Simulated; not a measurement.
# Zr2O8Si2B2Tl6, r2SCAN: a self-consistent calculation at fixed positions

Program: an electronic-structure code (development build), plane waves with its own PAW datasets. The cell is a stack of two films. It was generated, and needn't be a real material.

## Input

Lengths are in Å, energies in eV and positions fractional. Keys for the starting density, mixing and convergence are left out.

```yaml
crystal:
  lattice:
    - [3.641636, -0.029599, 0.029865]
    - [0.072836, -9.061579, -0.10517]
    - [0.103509, 0.148129, 12.547659]
  atoms:
    - { symbol: Zr, position: [0.918292, 0.902396, 0.039511] }
    - { symbol: Zr, position: [0.412933, 0.436508, 0.029444] }
    - { symbol: O, position: [0.908346, 0.605293, 0.119438] }
    - { symbol: O, position: [0.400832, 0.895413, 0.181207] }
    - { symbol: Si, position: [0.914047, 0.213441, 0.093316] }
    - { symbol: Si, position: [0.399525, 0.293458, 0.214749] }
    - { symbol: O, position: [0.719304, 0.120987, 0.738642] }
    - { symbol: O, position: [0.233266, 0.606927, 0.625008] }
    - { symbol: O, position: [0.723603, 0.235701, 0.919034] }
    - { symbol: O, position: [0.232368, 0.874723, 0.639743] }
    - { symbol: O, position: [0.732323, 0.381895, 0.749335] }
    - { symbol: O, position: [0.210403, 0.757976, 0.458169] }
    - { symbol: B, position: [0.728014, 0.244053, 0.80244] }
    - { symbol: B, position: [0.228181, 0.746502, 0.576949] }
    - { symbol: Tl, position: [0.732148, 0.452541, 0.553424] }
    - { symbol: Tl, position: [0.232799, 0.573931, 0.309425] }
    - { symbol: Tl, position: [0.725716, 0.86392, 0.787308] }
    - { symbol: Tl, position: [0.22928, 0.536221, 0.824916] }
    - { symbol: Tl, position: [0.727353, 0.926152, 0.389048] }
    - { symbol: Tl, position: [0.21577, 0.129145, 0.590084] }
kpoints:
  mp_grid: { grid: [5, 2, 2], shift: [0.0, 0.0, 0.5] }
magnetization:
  spin_polarized: false
scf:
  occupations: { method: fermi_dirac }
  lower_state_search: "off"
hamiltonian:
  pseudopotentials: { kind: paw }
  xc: r2scan
basis:
  ecutwfc: 500
```

## Result

- Free energy: -83279.6052 eV per cell, -4163.9803 eV per atom (its zero depends on the PAW datasets)
- Energy extrapolated to zero smearing: -83279.4869 eV per cell
- Valence electrons: 164
- k-points at the start of the run: 10
- Spin: not polarised

Electrons near each atom are the smooth valence density's integral over a sphere (radii in Å: Zr 1.40, O 0.95, Si 1.40, B 1.15, Tl 1.40). The spheres may overlap, only waves up to 11 Å⁻¹ are summed, and the values aren't ionic charges.

| Atom | Electrons |
|---|---|
| Zr 1 | 9.51 |
| Zr 2 | 9.81 |
| O 3 | 5.43 |
| O 4 | 5.40 |
| Si 5 | 3.27 |
| Si 6 | 3.15 |
| O 7 | 5.85 |
| O 8 | 5.80 |
| O 9 | 5.72 |
| O 10 | 5.81 |
| O 11 | 5.79 |
| O 12 | 5.73 |
| B 13 | 4.83 |
| B 14 | 4.67 |
| Tl 15 | 11.20 |
| Tl 16 | 11.16 |
| Tl 17 | 11.17 |
| Tl 18 | 11.25 |
| Tl 19 | 11.14 |
| Tl 20 | 11.19 |

Long-wave Fourier components of the smooth valence density, as its integral over the cell times exp(-iG·r), in electrons:

| h k l | d, Å | Re | Im |
|---|---|---|---|
| 0 0 1 | 12.544 | -5.36 | 20.1 |
| 0 1 0 | 9.059 | -7.89 | 12.5 |
| 0 1 -1 | 7.428 | -17.6 | -8.46 |
| 0 1 1 | 7.263 | 6.80 | -8.19 |
| 0 0 2 | 6.272 | -1.30 | -12.0 |
| 0 1 -2 | 5.215 | 5.83 | -2.68 |
| 0 1 2 | 5.101 | -6.42 | -5.68 |
| 0 2 0 | 4.529 | 20.8 | 14.4 |
| 0 2 -1 | 4.293 | -2.05 | 13.8 |
| 0 2 1 | 4.228 | -0.42 | 6.55 |
| 0 0 3 | 4.181 | 0.32 | -10.0 |
| 0 1 -3 | 3.831 | -7.92 | 10.5 |
| 0 1 3 | 3.763 | 17.8 | -12.9 |
| 0 2 -2 | 3.714 | 2.37 | 6.82 |

This state isn't known to be the ground state.
